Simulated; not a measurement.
# CoFe, LDA with spin-orbit coupling: a self-consistent calculation at fixed positions

Program: an electronic-structure code (development build), plane waves with its own PAW datasets. The cell is a known structure type with other elements put in, at an estimated volume. It was generated, and needn't be a real material.

## Input

Lengths are in Å, energies in eV and positions fractional. Keys for the starting density, mixing and convergence are left out.

```yaml
crystal:
  lattice:
    - [2.74656038, 0.0, 0.0]
    - [0.0, 2.74656038, 0.0]
    - [0.0, 0.0, 2.74656038]
  atoms:
    - { symbol: Co, position: [0.0, 0.0, 0.0], spin: 2.06, spin_axis: [0.0, 0.0, 1.0] }
    - { symbol: Fe, position: [0.5, 0.5, 0.5], spin: 2.75, spin_axis: [0.89997, 0.0, 0.43595] }
kpoints:
  mp_grid: { grid: [7, 7, 7], shift: [0.0, 0.0, 0.0] }
magnetization:
  noncollinear: true
  spin_orbit: true
scf:
  occupations: { method: gaussian, width: 0.0268 }
hamiltonian:
  pseudopotentials: { kind: paw_fr }
  xc: lda
basis:
  ecutwfc: 420
```

## Result

The moments were held by a constraint that the input above leaves out: spin_locking {"lock_directions": true}.

- Free energy: -9482.7371 eV per cell, -4741.3685 eV per atom (its zero depends on the PAW datasets)
- Energy extrapolated to zero smearing: -9482.7360 eV per cell
- Valence electrons: 33
- k-points at the start of the run: 100
- Spin: spinor wavefunctions
- Total spin moment of the cell: about (2.1, 0.0, 2.4) μB

Electrons near each atom are the smooth valence density's integral over a sphere (radii in Å: Co 1.39, Fe 1.40). The spheres may overlap, only waves up to 11 Å⁻¹ are summed, and the values aren't ionic charges. The spin moments are the program's own, under a smooth weight round each atom that overlaps its neighbours', so an atom can show some of a neighbour's spin and they needn't add up to the total.

| Atom | Electrons | Spin moment (x, y, z), μB |
|---|---|---|
| Co 1 | 17.26 | 0.10, 0.00, 1.40 |
| Fe 2 | 16.20 | 2.01, 0.00, 1.01 |

Long-wave Fourier components of the smooth valence density, as its integral over the cell times exp(-iG·r), in electrons:

| h k l | d, Å | Re | Im |
|---|---|---|---|
| 0 0 1 | 2.747 | 1.17 | 0.00 |
| 0 1 0 | 2.747 | 1.17 | 0.00 |
| 1 0 0 | 2.747 | 1.17 | 0.00 |
| 0 1 1 | 1.942 | 17.4 | 0.00 |
| 0 1 -1 | 1.942 | 17.4 | 0.00 |
| 1 0 1 | 1.942 | 17.4 | 0.00 |
| 1 0 -1 | 1.942 | 17.4 | 0.00 |
| 1 1 0 | 1.942 | 17.4 | 0.00 |
| 1 -1 0 | 1.942 | 17.4 | 0.00 |
| 1 1 1 | 1.586 | 1.14 | 0.00 |
| 1 1 -1 | 1.586 | 1.14 | 0.00 |
| 1 -1 1 | 1.586 | 1.14 | 0.00 |
| 1 -1 -1 | 1.586 | 1.14 | 0.00 |
| 0 0 2 | 1.373 | 11.4 | 0.00 |
